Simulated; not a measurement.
# V, PBE: a self-consistent calculation at fixed positions

Program: an electronic-structure code (development build), plane waves with its own PAW datasets. The system is an isolated atom, molecule or cluster in a periodic box.

## Input

Lengths are in Å, energies in eV and positions fractional. Keys for the starting density, mixing and convergence are left out.

```yaml
crystal:
  lattice:
    - [5.520194, 0.0, 0.0]
    - [0.0, 7.785388, 0.0]
    - [0.0, 0.0, 6.470773]
  atoms:
    - { symbol: V, position: [0.313429, 0.960426, 0.566761] }
kpoints:
  mp_grid: { grid: [1, 1, 1], shift: [0.0, 0.0, 0.0] }
magnetization:
  spin_polarized: false
scf:
  occupations: { method: fermi_dirac }
  lower_state_search: "off"
hamiltonian:
  pseudopotentials: { kind: paw }
  xc: pbe
basis:
  ecutwfc: 420
```

## Result

- Free energy: -2905.4016 eV per cell, -2905.4016 eV per atom (its zero depends on the PAW datasets)
- Energy extrapolated to zero smearing: -2905.0617 eV per cell
- Valence electrons: 13
- k-points at the start of the run: 1
- Spin: not polarised

Electrons near each atom are the smooth valence density's integral over a sphere (radii in Å: V 1.40). The spheres may overlap, only waves up to 11 Å⁻¹ are summed, and the values aren't ionic charges.

| Atom | Electrons |
|---|---|
| V 1 | 11.36 |

Long-wave Fourier components of the smooth valence density, as its integral over the cell times exp(-iG·r), in electrons:

| h k l | d, Å | Re | Im |
|---|---|---|---|
| 0 1 0 | 7.785 | 11.5 | 2.92 |
| 0 0 1 | 6.471 | -10.4 | 4.62 |
| 1 0 0 | 5.520 | -4.18 | -9.93 |
| 0 1 1 | 4.976 | -10.4 | 1.80 |
| 0 1 -1 | 4.976 | -8.30 | -6.55 |
| 1 1 0 | 4.503 | -1.51 | -9.99 |
| 1 -1 0 | 4.503 | -6.09 | -8.05 |
| 1 0 1 | 4.200 | 7.15 | 6.70 |
| 1 0 -1 | 4.200 | -0.20 | 9.80 |
| 0 2 0 | 3.893 | 8.49 | 4.61 |
| 1 1 1 | 3.696 | 5.00 | 7.81 |
| 1 1 -1 | 3.696 | -2.47 | 8.93 |
| 1 -1 1 | 3.696 | 8.12 | 4.48 |
| 1 -1 -1 | 3.696 | 2.09 | 9.03 |

This state isn't known to be the ground state.
